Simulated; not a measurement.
# TeV, PBE0: a self-consistent calculation at fixed positions

Program: an electronic-structure code (development build), plane waves with its own PAW datasets. The cell is a known structure type with other elements put in, at an estimated volume. It was generated, and needn't be a real material.

## Input

Lengths are in Å, energies in eV and positions fractional. Keys for the starting density, mixing and convergence are left out.

```yaml
crystal:
  lattice:
    - [0.0, 2.92200617, 2.92200617]
    - [2.92200617, 0.0, 2.92200617]
    - [2.92200617, 2.92200617, 0.0]
  atoms:
    - { symbol: Te, position: [0.5, 0.5, 0.5], spin: 0.0 }
    - { symbol: V, position: [0.0, 0.0, 0.0], spin: 2.0 }
kpoints:
  mp_grid: { grid: [5, 5, 5], shift: [0, 0, 0] }
magnetization:
  spin_polarized: true
scf:
  occupations: { method: cold, width: 0.0281 }
hamiltonian:
  pseudopotentials: { kind: paw }
  xc: pbe0
basis:
  ecutwfc: 420
```

## Result

- Free energy: -9896.3568 eV per cell, -4948.1784 eV per atom (its zero depends on the PAW datasets)
- Energy extrapolated to zero smearing: -9896.3568 eV per cell
- Valence electrons: 29
- k-points at the start of the run: 10
- Spin: collinear
- Total spin moment of the cell: about 3.0 μB

Electrons near each atom are the smooth valence density's integral over a sphere (radii in Å: Te 1.40, V 1.40). The spheres may overlap, only waves up to 11 Å⁻¹ are summed, and the values aren't ionic charges. The spin moments are the program's own, from other spheres that don't overlap.

| Atom | Electrons | Spin moment, μB |
|---|---|---|
| Te 1 | 14.27 | -0.05 |
| V 2 | 11.72 | 2.74 |

Long-wave Fourier components of the smooth valence density, as the integral over the cell of the density times exp(-iG·r), in electrons:

| h k l | d, Å | Re | Im |
|---|---|---|---|
| 0 0 1 | 3.374 | -1.40 | 0.00 |
| 0 1 0 | 3.374 | -1.40 | 0.00 |
| 1 0 0 | 3.374 | -1.40 | 0.00 |
| 1 1 1 | 3.374 | -1.40 | 0.00 |
| 0 1 1 | 2.922 | 17.3 | 0.00 |
| 1 0 1 | 2.922 | 17.3 | 0.00 |
| 1 1 0 | 2.922 | 17.3 | 0.00 |
| 0 1 -1 | 2.066 | 12.3 | 0.00 |
| 1 0 -1 | 2.066 | 12.3 | 0.00 |
| 1 1 2 | 2.066 | 12.3 | 0.00 |
| 1 2 1 | 2.066 | 12.3 | 0.00 |
| 1 -1 0 | 2.066 | 12.3 | 0.00 |
| 2 1 1 | 2.066 | 12.3 | 0.00 |
| 0 0 2 | 1.687 | 9.33 | 0.00 |

This state isn't known to be the ground state.
